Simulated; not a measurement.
# NiSnLi, revPBE: a self-consistent calculation at fixed positions

Program: an electronic-structure code (development build), plane waves with its own PAW datasets. The cell is a known structure type with other elements put in, then strained and with its atoms displaced. It was generated, and needn't be a real material.

## Input

Lengths are in Å, energies in eV and positions fractional. Keys for the starting density, mixing and convergence are left out.

```yaml
crystal:
  lattice:
    - [-0.053813, 2.899449, 3.181442]
    - [2.939699, 0.031887, 3.095743]
    - [2.907971, 2.782022, 0.063614]
  atoms:
    - { symbol: Ni, position: [0.017227, 0.044444, 0.935182] }
    - { symbol: Sn, position: [0.214408, 0.288346, 0.226073] }
    - { symbol: Li, position: [0.694829, 0.779895, 0.748851] }
kpoints:
  mp_grid: { grid: [5, 5, 5], shift: [0.0, 0.5, 0.5] }
magnetization:
  spin_polarized: false
scf:
  occupations: { method: fermi_dirac, width: 0.0237 }
  lower_state_search: "off"
hamiltonian:
  pseudopotentials: { kind: paw }
  xc: revpbe
basis:
  ecutwfc: 420
```

## Result

- Free energy: -12079.0345 eV per cell, -4026.3448 eV per atom (its zero depends on the PAW datasets)
- Energy extrapolated to zero smearing: -12079.0323 eV per cell
- Valence electrons: 35
- k-points at the start of the run: 63
- Spin: not polarised

Electrons near each atom are the smooth valence density's integral over a sphere (radii in Å: Ni 1.38, Sn 1.40, Li 1.40). The spheres may overlap, only waves up to 11 Å⁻¹ are summed, and the values aren't ionic charges.

| Atom | Electrons |
|---|---|
| Ni 1 | 17.77 |
| Sn 2 | 12.42 |
| Li 3 | 2.95 |

Long-wave Fourier components of the smooth valence density, as its integral over the cell times exp(-iG·r), in electrons:

| h k l | d, Å | Re | Im |
|---|---|---|---|
| 1 0 0 | 3.511 | 15.8 | -8.69 |
| 1 1 1 | 3.423 | 13.6 | 7.25 |
| 0 1 0 | 3.380 | 12.0 | -10.7 |
| 0 0 1 | 3.326 | 14.4 | -1.07 |
| 1 1 0 | 3.104 | 2.58 | -5.43 |
| 0 1 1 | 2.950 | 3.63 | 2.81 |
| 1 0 1 | 2.821 | 3.81 | 0.47 |
| 1 0 -1 | 2.145 | 16.8 | -4.54 |
| 2 1 1 | 2.142 | 17.7 | 1.76 |
| 1 2 1 | 2.132 | 17.8 | -3.47 |
| 1 -1 0 | 2.069 | 16.8 | 5.04 |
| 0 1 -1 | 2.037 | 14.6 | -9.07 |
| 1 1 2 | 2.010 | 16.1 | 6.08 |
| 2 1 0 | 1.882 | 8.41 | -1.33 |

This state isn't known to be the ground state.
